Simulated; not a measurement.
# Au2I4, PBE: a self-consistent calculation at fixed positions

Program: an electronic-structure code (development build), plane waves with its own PAW datasets. The cell is a known structure type with other elements put in, at an estimated volume. It was generated, and needn't be a real material.

## Input

Lengths are in Å, energies in eV and positions fractional. Keys for the starting density, mixing and convergence are left out.

```yaml
crystal:
  lattice:
    - [0.0, 0.0, 6.121897]
    - [3.964481, -3.964481, 3.060948]
    - [3.964481, 3.964481, -3.060948]
  atoms:
    - { symbol: Au, position: [0.25, 0.0, 0.0] }
    - { symbol: Au, position: [0.75, 0.0, 0.0] }
    - { symbol: I, position: [0.667, 0.5, 0.834] }
    - { symbol: I, position: [0.167, 0.166, 0.5] }
    - { symbol: I, position: [0.333, 0.5, 0.166] }
    - { symbol: I, position: [0.833, 0.834, 0.5] }
kpoints:
  mp_grid: { grid: [4, 3, 3], shift: [0.5, 0.5, 0.5] }
magnetization:
  spin_polarized: false
scf:
  occupations: { method: fermi_dirac, width: 0.0189 }
  lower_state_search: "off"
hamiltonian:
  pseudopotentials: { kind: paw }
  xc: pbe
basis:
  ecutwfc: 420
```

## Result

- Free energy: -56347.4565 eV per cell, -9391.2427 eV per atom (its zero depends on the PAW datasets)
- Energy extrapolated to zero smearing: -56347.4508 eV per cell
- Valence electrons: 106
- k-points at the start of the run: 12
- Spin: not polarised

Electrons near each atom are the smooth valence density's integral over a sphere (radii in Å: Au 1.40, I 1.40). The spheres may overlap, only waves up to 11 Å⁻¹ are summed, and the values aren't ionic charges.

| Atom | Electrons |
|---|---|
| Au 1 | 17.54 |
| Au 2 | 17.54 |
| I 3 | 14.92 |
| I 4 | 14.92 |
| I 5 | 14.92 |
| I 6 | 14.92 |

Long-wave Fourier components of the smooth valence density, as its integral over the cell times exp(-iG·r), in electrons:

| h k l | d, Å | Re | Im |
|---|---|---|---|
| 0 0 1 | 5.607 | 18.4 | 0.00 |
| 0 1 0 | 5.607 | 18.4 | 0.00 |
| 0 1 1 | 3.965 | 3.64 | 0.00 |
| 0 1 -1 | 3.965 | 3.65 | 0.00 |
| 1 0 1 | 3.068 | -30.7 | 0.00 |
| 1 0 -2 | 3.068 | 30.7 | 0.00 |
| 1 1 1 | 3.068 | 30.7 | 0.00 |
| 1 1 -2 | 3.068 | -30.7 | 0.00 |
| 1 2 0 | 3.068 | -30.7 | 0.00 |
| 1 2 -1 | 3.068 | 30.7 | 0.00 |
| 1 -1 0 | 3.068 | 30.7 | 0.00 |
| 1 -1 -1 | 3.068 | -30.7 | 0.00 |
| 2 1 -1 | 3.061 | 17.2 | 0.00 |
| 0 0 2 | 2.803 | 31.7 | 0.00 |

This state isn't known to be the ground state.
